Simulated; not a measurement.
# CuTaSr2O6, PBE +U: a self-consistent calculation at fixed positions

Program: an electronic-structure code (development build), plane waves with its own PAW datasets. The cell is a known structure type with other elements put in, at an estimated volume. It was generated, and needn't be a real material.

## Input

Lengths are in Å, energies in eV and positions fractional. Keys for the starting density, mixing and convergence are left out.

```yaml
crystal:
  lattice:
    - [0.0, 3.94674824, 3.94674824]
    - [3.94674824, 0.0, 3.94674824]
    - [3.94674824, 3.94674824, 0.0]
  atoms:
    - { symbol: Cu, position: [0.0, 0.0, 0.0], spin: 2.0 }
    - { symbol: Ta, position: [0.5, 0.5, 0.5] }
    - { symbol: Sr, position: [0.25, 0.25, 0.25] }
    - { symbol: Sr, position: [0.75, 0.75, 0.75] }
    - { symbol: O, position: [0.752106276, 0.247893724, 0.247893724] }
    - { symbol: O, position: [0.247893724, 0.752106276, 0.752106276] }
    - { symbol: O, position: [0.247893724, 0.752106276, 0.247893724] }
    - { symbol: O, position: [0.752106276, 0.247893724, 0.752106276] }
    - { symbol: O, position: [0.247893724, 0.247893724, 0.752106276] }
    - { symbol: O, position: [0.752106276, 0.752106276, 0.247893724] }
kpoints:
  mp_grid: { grid: [4, 4, 4], shift: [0.0, 0.0, 0.0] }
magnetization:
  spin_polarized: true
scf:
  occupations: { method: fermi_dirac }
hamiltonian:
  pseudopotentials: { kind: paw }
  xc: pbe
  hubbard:
    projectors: all-electron-ortho-atomic
    sites: [{ species: Cu, l: d, u_eff: 3.99 }]
basis:
  ecutwfc: 420
```

## Result

- Free energy: -27057.7160 eV per cell, -2705.7716 eV per atom (its zero depends on the PAW datasets)
- Energy extrapolated to zero smearing: -27057.6877 eV per cell
- Valence electrons: 88
- k-points at the start of the run: 8
- Spin: collinear
- Total spin moment of the cell: about 1.7 μB

Electrons near each atom are the smooth valence density's integral over a sphere (radii in Å: Cu 1.40, Ta 1.40, Sr 1.40, O 0.95). The spheres may overlap, only waves up to 11 Å⁻¹ are summed, and the values aren't ionic charges. The spin moments are the program's own, from other spheres that don't overlap.

| Atom | Electrons | Spin moment, μB |
|---|---|---|
| Cu 1 | 19.42 | 0.88 |
| Ta 2 | 11.94 | 0.03 |
| Sr 3 | 8.03 | 0.00 |
| Sr 4 | 8.03 | 0.00 |
| O 5 | 5.72 | 0.12 |
| O 6 | 5.72 | 0.12 |
| O 7 | 5.72 | 0.12 |
| O 8 | 5.72 | 0.12 |
| O 9 | 5.72 | 0.12 |
| O 10 | 5.72 | 0.12 |

Eigenvalues of the Hubbard occupation matrices (spin up; spin down):

- Cu 1 3d: 0.98 0.98 0.99 0.99 0.99; 0.58 0.58 0.99 0.99 0.99

Long-wave Fourier components of the smooth valence density, as its integral over the cell times exp(-iG·r), in electrons:

| h k l | d, Å | Re | Im |
|---|---|---|---|
| 0 1 0 | 4.557 | 7.77 | 0.00 |
| 1 0 0 | 4.557 | 7.77 | 0.00 |
| 1 1 1 | 4.557 | 7.77 | 0.00 |
| 0 0 1 | 4.557 | 7.77 | 0.00 |
| 1 1 0 | 3.947 | 22.3 | 0.00 |
| 0 1 1 | 3.947 | 22.3 | 0.00 |
| 1 0 1 | 3.947 | 22.3 | 0.00 |
| 1 -1 0 | 2.791 | 19.6 | 0.00 |
| 0 1 -1 | 2.791 | 19.6 | 0.00 |
| 1 0 -1 | 2.791 | 19.6 | 0.00 |
| 1 2 1 | 2.791 | 19.6 | 0.00 |
| 2 1 1 | 2.791 | 19.6 | 0.00 |
| 1 1 2 | 2.791 | 19.6 | 0.00 |
| 0 2 1 | 2.380 | 7.92 | 0.00 |

This state isn't known to be the ground state.
